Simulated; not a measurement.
# Br3Cl5SbI3, r2SCAN: a self-consistent calculation at fixed positions

Program: an electronic-structure code (development build), plane waves with its own PAW datasets. The cell is a crystal's, with a point defect. It was generated, and needn't be a real material.

## Input

Lengths are in Å, energies in eV and positions fractional. Keys for the starting density, mixing and convergence are left out.

```yaml
crystal:
  lattice:
    - [7.125182, 0.00349, 0.02842]
    - [1.115696, 7.128061, 0.000244]
    - [0.975884, 0.124741, 7.686495]
  atoms:
    - { symbol: Br, position: [0.711746, 0.67617, 0.443597] }
    - { symbol: Cl, position: [0.292597, 0.295665, 0.528815] }
    - { symbol: Cl, position: [0.829492, 0.234038, 0.494252] }
    - { symbol: Cl, position: [0.13616, 0.760039, 0.536367] }
    - { symbol: Br, position: [0.466527, 0.255558, 0.919661] }
    - { symbol: Br, position: [0.549921, 0.738687, 0.102454] }
    - { symbol: Sb, position: [0.014121, 0.518726, 0.501379] }
    - { symbol: I, position: [0.664165, 0.240365, 0.134015] }
    - { symbol: I, position: [0.349931, 0.766913, 0.838955] }
    - { symbol: I, position: [0.012684, 0.999231, 0.02431] }
    - { symbol: Cl, position: [0.09746, 0.473499, 0.169241] }
    - { symbol: Cl, position: [0.914431, 0.555109, 0.798675] }
kpoints:
  mp_grid: { grid: [3, 3, 3], shift: [0.5, 0.0, 0.5] }
magnetization:
  spin_polarized: false
scf:
  occupations: { method: fermi_dirac }
  lower_state_search: "off"
hamiltonian:
  pseudopotentials: { kind: paw }
  xc: r2scan
basis:
  ecutwfc: 500
```

## Result

- Free energy: -42882.3917 eV per cell, -3573.5326 eV per atom (its zero depends on the PAW datasets)
- Energy extrapolated to zero smearing: -42882.3896 eV per cell
- Valence electrons: 122
- k-points at the start of the run: 14
- Spin: not polarised

Electrons near each atom are the smooth valence density's integral over a sphere (radii in Å: Br 1.40, Cl 1.28, Sb 1.40, I 1.40). The spheres may overlap, only waves up to 11 Å⁻¹ are summed, and the values aren't ionic charges.

| Atom | Electrons |
|---|---|
| Br 1 | 6.18 |
| Cl 2 | 6.20 |
| Cl 3 | 6.17 |
| Cl 4 | 6.42 |
| Br 5 | 6.17 |
| Br 6 | 5.96 |
| Sb 7 | 13.41 |
| I 8 | 15.08 |
| I 9 | 14.93 |
| I 10 | 14.98 |
| Cl 11 | 6.16 |
| Cl 12 | 6.27 |

Long-wave Fourier components of the smooth valence density, as its integral over the cell times exp(-iG·r), in electrons:

| h k l | d, Å | Re | Im |
|---|---|---|---|
| 0 0 1 | 7.683 | 11.1 | -0.69 |
| 0 1 0 | 7.127 | -11.3 | 1.92 |
| 1 0 0 | 6.983 | 14.6 | -0.78 |
| 1 0 1 | 5.526 | 2.31 | -0.48 |
| 1 1 0 | 5.416 | 12.1 | 2.13 |
| 0 1 1 | 5.266 | 7.25 | -3.38 |
| 0 1 -1 | 5.185 | 42.8 | -1.22 |
| 1 0 -1 | 4.871 | -32.1 | 2.82 |
| 1 1 1 | 4.674 | 38.5 | -3.82 |
| 1 -1 0 | 4.647 | -23.4 | -3.12 |
| 1 1 -1 | 4.214 | 20.5 | -1.52 |
| 1 -1 1 | 4.113 | 9.82 | -4.32 |
| 1 -1 -1 | 3.853 | 6.44 | 4.42 |
| 0 0 2 | 3.841 | 28.1 | -7.36 |

This state isn't known to be the ground state.
